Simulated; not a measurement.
# InMg, r2SCAN: a self-consistent calculation at fixed positions

Program: an electronic-structure code (development build), plane waves with its own PAW datasets. The cell is a known structure type with other elements put in, then strained and with its atoms displaced. It was generated, and needn't be a real material.

## Input

Lengths are in Å, energies in eV and positions fractional. Keys for the starting density, mixing and convergence are left out.

```yaml
crystal:
  lattice:
    - [-0.084088, 2.499545, 2.449329]
    - [2.337428, -0.060797, 2.426038]
    - [2.3396, 2.478426, -0.062969]
  atoms:
    - { symbol: In, position: [0.537404, 0.559055, 0.51643] }
    - { symbol: Mg, position: [0.969783, 0.049331, 0.9985] }
kpoints:
  mp_grid: { grid: [6, 6, 6], shift: [0.5, 0.0, 0.0] }
magnetization:
  spin_polarized: false
scf:
  occupations: { method: fermi_dirac }
  lower_state_search: "off"
hamiltonian:
  pseudopotentials: { kind: paw }
  xc: r2scan
basis:
  ecutwfc: 500
```

## Result

- Free energy: -7534.3153 eV per cell, -3767.1576 eV per atom (its zero depends on the PAW datasets)
- Energy extrapolated to zero smearing: -7534.3033 eV per cell
- Valence electrons: 23
- k-points at the start of the run: 108
- Spin: not polarised

Electrons near each atom are the smooth valence density's integral over a sphere (radii in Å: In 1.40, Mg 1.40). The spheres may overlap, only waves up to 11 Å⁻¹ are summed, and the values aren't ionic charges.

| Atom | Electrons |
|---|---|
| In 1 | 12.10 |
| Mg 2 | 9.94 |

Long-wave Fourier components of the smooth valence density, as the integral over the cell of the density times exp(-iG·r), in electrons:

| h k l | d, Å | Re | Im |
|---|---|---|---|
| 1 0 0 | 2.885 | -0.26 | 3.03 |
| 0 0 1 | 2.850 | -0.24 | 0.81 |
| 0 1 0 | 2.845 | -0.11 | 0.50 |
| 1 1 1 | 2.753 | 1.50 | 3.81 |
| 1 0 1 | 2.518 | 12.3 | -0.82 |
| 1 1 0 | 2.468 | 11.4 | -4.29 |
| 0 1 1 | 2.378 | 11.2 | -4.55 |
| 0 1 -1 | 1.778 | 8.75 | -2.68 |
| 1 -1 0 | 1.759 | 8.36 | 3.02 |
| 2 1 1 | 1.748 | 7.40 | -2.63 |
| 1 0 -1 | 1.744 | 8.83 | 0.44 |
| 1 1 2 | 1.700 | 7.55 | -3.12 |
| 1 2 1 | 1.683 | 6.28 | -5.18 |
| 1 -1 1 | 1.524 | 1.20 | 2.15 |

This state isn't known to be the ground state.
